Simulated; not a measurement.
# Ag3BO3, revPBE: a self-consistent calculation at fixed positions

Program: an electronic-structure code (development build), plane waves with its own PAW datasets. The cell is a known structure type with other elements put in, at an estimated volume, with no exact symmetry. It was generated, and needn't be a real material.

## Input

Lengths are in Å, energies in eV and positions fractional. Keys for the starting density, mixing and convergence are left out.

```yaml
crystal:
  lattice:
    - [4.85470393, 2.77988473, 1.1140417]
    - [-4.86504783, 2.79968237, 1.10928262]
    - [0.01197355, -5.57632268, 1.10345692]
  atoms:
    - { symbol: Ag, position: [0.491864, 0.504159, 0.993484] }
    - { symbol: Ag, position: [9.4e-05, 0.500992, 0.499994] }
    - { symbol: Ag, position: [0.517142, 0.010796, 0.5171] }
    - { symbol: B, position: [0.007005, 0.009077, 0.006961] }
    - { symbol: O, position: [0.863931, 0.13274, 4.2e-05] }
    - { symbol: O, position: [0.00239, 0.855788, 0.134027] }
    - { symbol: O, position: [0.128966, 0.995494, 0.858078] }
kpoints:
  mp_grid: { grid: [6, 6, 6], shift: [0.0, 0.0, 0.5] }
magnetization:
  spin_polarized: false
scf:
  occupations: { method: fermi_dirac }
  lower_state_search: "off"
hamiltonian:
  pseudopotentials: { kind: paw }
  xc: revpbe
basis:
  ecutwfc: 420
```

## Result

- Free energy: -24649.3685 eV per cell, -3521.3384 eV per atom (its zero depends on the PAW datasets)
- Energy extrapolated to zero smearing: -24649.3581 eV per cell
- Valence electrons: 78
- k-points at the start of the run: 108
- Spin: not polarised

Electrons near each atom are the smooth valence density's integral over a sphere (radii in Å: Ag 1.40, B 1.15, O 0.95). The spheres may overlap, only waves up to 11 Å⁻¹ are summed, and the values aren't ionic charges.

| Atom | Electrons |
|---|---|
| Ag 1 | 18.06 |
| Ag 2 | 18.09 |
| Ag 3 | 18.11 |
| B 4 | 6.11 |
| O 5 | 5.95 |
| O 6 | 5.87 |
| O 7 | 5.93 |

Long-wave Fourier components of the smooth valence density, as its integral over the cell times exp(-iG·r), in electrons:

| h k l | d, Å | Re | Im |
|---|---|---|---|
| 1 -1 0 | 4.860 | -7.74 | -1.12 |
| 0 1 -1 | 4.846 | -7.73 | -2.43 |
| 1 0 -1 | 4.829 | -7.45 | 2.49 |
| 1 0 0 | 3.095 | -0.81 | 0.73 |
| 0 1 0 | 3.094 | -1.18 | -0.18 |
| 0 0 1 | 3.089 | -1.07 | 2.01 |
| 1 -2 1 | 2.807 | -13.9 | -2.15 |
| 2 -1 -1 | 2.797 | -13.7 | -0.92 |
| 1 1 -2 | 2.789 | -13.8 | -1.04 |
| 1 -1 1 | 2.610 | 37.5 | -0.03 |
| 1 1 -1 | 2.606 | 37.8 | -1.03 |
| 1 -1 -1 | 2.604 | 37.7 | 0.98 |
| 2 -2 0 | 2.430 | 27.3 | -7.45 |
| 0 2 -2 | 2.423 | 27.8 | -9.62 |

This state isn't known to be the ground state.
